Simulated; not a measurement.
# HfCd, a composed functional: a self-consistent calculation at fixed positions

Program: an electronic-structure code (development build), plane waves with its own PAW datasets. The cell is a known structure type with other elements put in, at an estimated volume. It was generated, and needn't be a real material.

## Input

Lengths are in Å, energies in eV and positions fractional. Keys for the starting density, mixing and convergence are left out.

```yaml
crystal:
  lattice:
    - [0.0, 2.631919, 2.631919]
    - [2.631919, 0.0, 2.631919]
    - [2.631919, 2.631919, 0.0]
  atoms:
    - { symbol: Hf, position: [0.5, 0.5, 0.5] }
    - { symbol: Cd, position: [0.0, 0.0, 0.0] }
kpoints:
  mp_grid: { grid: [6, 6, 6], shift: [0.0, 0.0, 0.0] }
magnetization:
  spin_polarized: false
scf:
  occupations: { method: fermi_dirac }
  lower_state_search: "off"
hamiltonian:
  pseudopotentials: { kind: paw }
  xc: { exchange: { pbe: 0.15, slater: 0.85 }, correlation: pbe }
basis:
  ecutwfc: 420
```

## Result

- Free energy: -23532.8419 eV per cell, -11766.4210 eV per atom (its zero depends on the PAW datasets)
- Energy extrapolated to zero smearing: -23532.7968 eV per cell
- Valence electrons: 46
- k-points at the start of the run: 16
- Spin: not polarised

Electrons near each atom are the smooth valence density's integral over a sphere (radii in Å: Hf 1.40, Cd 1.40). The spheres may overlap, only waves up to 11 Å⁻¹ are summed, and the values aren't ionic charges.

| Atom | Electrons |
|---|---|
| Hf 1 | 24.24 |
| Cd 2 | 19.45 |

Long-wave Fourier components of the smooth valence density, as its integral over the cell times exp(-iG·r), in electrons:

| h k l | d, Å | Re | Im |
|---|---|---|---|
| 0 0 1 | 3.039 | -3.98 | 0.00 |
| 0 1 0 | 3.039 | -3.98 | 0.00 |
| 1 0 0 | 3.039 | -3.98 | 0.00 |
| 1 1 1 | 3.039 | -3.98 | 0.00 |
| 0 1 1 | 2.632 | 27.8 | 0.00 |
| 1 0 1 | 2.632 | 27.8 | 0.00 |
| 1 1 0 | 2.632 | 27.8 | 0.00 |
| 0 1 -1 | 1.861 | 19.4 | 0.00 |
| 1 0 -1 | 1.861 | 19.4 | 0.00 |
| 1 1 2 | 1.861 | 19.4 | 0.00 |
| 1 -1 0 | 1.861 | 19.4 | 0.00 |
| 1 2 1 | 1.861 | 19.4 | 0.00 |
| 2 1 1 | 1.861 | 19.4 | 0.00 |
| 0 1 2 | 1.587 | -2.28 | 0.00 |

This state isn't known to be the ground state.
